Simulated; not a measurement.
# As4Eu2Mn4, r2SCAN: a self-consistent calculation at fixed positions

Program: an electronic-structure code (development build), plane waves with its own PAW datasets. The cell is a slab in vacuum. It was generated, and needn't be a real material.

## Input

Lengths are in Å, energies in eV and positions fractional. Keys for the starting density, mixing and convergence are left out.

```yaml
crystal:
  lattice:
    - [7.073286, 0.0, 0.0]
    - [-0.000483, -4.191362, 0.0]
    - [0.0, 0.0, 15.260403]
  atoms:
    - { symbol: As, position: [0.271307, 0.415096, 0.038748] }
    - { symbol: As, position: [0.272306, 0.935421, 0.270346] }
    - { symbol: As, position: [0.750869, 0.955712, 0.112312] }
    - { symbol: As, position: [0.73364, 0.381653, 0.355306] }
    - { symbol: Eu, position: [0.999925, 0.414774, 0.198255] }
    - { symbol: Eu, position: [0.990324, 0.930529, 0.436431] }
    - { symbol: Mn, position: [0.618247, 0.396216, 0.04164] }
    - { symbol: Mn, position: [0.60758, 0.914518, 0.261524] }
    - { symbol: Mn, position: [0.371516, 0.924709, 0.114447] }
    - { symbol: Mn, position: [0.38316, 0.434501, 0.354085] }
kpoints:
  mp_grid: { grid: [3, 4, 1], shift: [0.5, 0.5, 0.0] }
magnetization:
  spin_polarized: false
scf:
  occupations: { method: fermi_dirac }
  lower_state_search: standard
hamiltonian:
  pseudopotentials: { kind: paw }
  xc: r2scan
basis:
  ecutwfc: 500
```

## Result

- Free energy: -52614.3778 eV per cell, -5261.4378 eV per atom (its zero depends on the PAW datasets)
- Energy extrapolated to zero smearing: -52613.9687 eV per cell
- Valence electrons: 154
- k-points at the start of the run: 6
- Spin: not polarised

Electrons near each atom are the smooth valence density's integral over a sphere (radii in Å: As 1.40, Eu 1.40, Mn 1.40). The spheres may overlap, only waves up to 11 Å⁻¹ are summed, and the values aren't ionic charges.

| Atom | Electrons |
|---|---|
| As 1 | 14.06 |
| As 2 | 14.29 |
| As 3 | 14.23 |
| As 4 | 14.14 |
| Eu 5 | 14.66 |
| Eu 6 | 14.67 |
| Mn 7 | 14.21 |
| Mn 8 | 14.32 |
| Mn 9 | 14.33 |
| Mn 10 | 14.15 |

Long-wave Fourier components of the smooth valence density, as its integral over the cell times exp(-iG·r), in electrons:

| h k l | d, Å | Re | Im |
|---|---|---|---|
| 0 0 1 | 15.260 | 20.1 | -101 |
| 0 0 2 | 7.630 | -7.52 | -6.69 |
| 1 0 0 | 7.073 | -16.5 | -0.30 |
| 1 0 1 | 6.417 | -18.6 | 7.72 |
| 1 0 -1 | 6.417 | -19.5 | -15.2 |
| 1 0 2 | 5.187 | 1.49 | 4.59 |
| 1 0 -2 | 5.187 | 2.90 | -2.62 |
| 0 0 3 | 5.087 | 20.4 | -30.3 |
| 0 1 0 | 4.191 | 4.33 | -7.88 |
| 1 0 3 | 4.130 | -22.3 | -1.29 |
| 1 0 -3 | 4.130 | -36.1 | -6.91 |
| 0 1 1 | 4.042 | -6.23 | -15.4 |
| 0 1 -1 | 4.042 | -4.52 | 3.51 |
| 0 0 4 | 3.815 | -6.45 | -24.1 |

This state isn't known to be the ground state.
